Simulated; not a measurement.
# ScRuHf2Au, r2SCAN: a self-consistent calculation at fixed positions

Program: an electronic-structure code (development build), plane waves with its own PAW datasets. The cell is a stack of two films. It was generated, and needn't be a real material.

## Input

Lengths are in Å, energies in eV and positions fractional. Keys for the starting density, mixing and convergence are left out.

```yaml
crystal:
  lattice:
    - [3.212968, -0.026883, 0.026272]
    - [0.026883, -3.268737, -0.013612]
    - [0.081028, 0.041981, 9.968667]
  atoms:
    - { symbol: Sc, position: [0.801249, 0.521404, 0.091445] }
    - { symbol: Ru, position: [0.356859, 0.022179, 0.228484] }
    - { symbol: Hf, position: [0.356678, 0.770903, 0.839353] }
    - { symbol: Hf, position: [0.395803, 0.768478, 0.471007] }
    - { symbol: Au, position: [0.895688, 0.181933, 0.660758] }
kpoints:
  mp_grid: { grid: [6, 6, 2], shift: [0.5, 0.0, 0.0] }
magnetization:
  spin_polarized: false
scf:
  occupations: { method: fermi_dirac }
  lower_state_search: "off"
hamiltonian:
  pseudopotentials: { kind: paw }
  xc: r2scan
basis:
  ecutwfc: 500
```

## Result

- Free energy: -52660.7697 eV per cell, -10532.1539 eV per atom (its zero depends on the PAW datasets)
- Energy extrapolated to zero smearing: -52660.6837 eV per cell
- Valence electrons: 98
- k-points at the start of the run: 36
- Spin: not polarised

Electrons near each atom are the smooth valence density's integral over a sphere (radii in Å: Sc 1.40, Ru 1.40, Hf 1.40, Au 1.40). The spheres may overlap, only waves up to 11 Å⁻¹ are summed, and the values aren't ionic charges.

| Atom | Electrons |
|---|---|
| Sc 1 | 9.78 |
| Ru 2 | 15.20 |
| Hf 3 | 23.90 |
| Hf 4 | 23.91 |
| Au 5 | 18.10 |

Long-wave Fourier components of the smooth valence density, as its integral over the cell times exp(-iG·r), in electrons:

| h k l | d, Å | Re | Im |
|---|---|---|---|
| 0 0 1 | 9.967 | -10.1 | 11.1 |
| 0 0 2 | 4.984 | -5.08 | 2.01 |
| 0 0 3 | 3.322 | -26.8 | -3.14 |
| 0 1 0 | 3.268 | 13.5 | 24.2 |
| 1 0 0 | 3.212 | -20.0 | -19.3 |
| 0 1 -1 | 3.114 | -4.30 | -1.10 |
| 0 1 1 | 3.098 | -10.8 | -2.01 |
| 1 0 1 | 3.072 | 2.92 | 9.81 |
| 1 0 -1 | 3.043 | 4.51 | -2.92 |
| 0 1 -2 | 2.744 | 16.8 | 12.3 |
| 0 1 2 | 2.722 | -40.2 | 15.2 |
| 1 0 2 | 2.720 | 18.7 | -19.1 |
| 1 0 -2 | 2.680 | -28.8 | 23.4 |
| 0 0 4 | 2.492 | -0.95 | 5.79 |

This state isn't known to be the ground state.
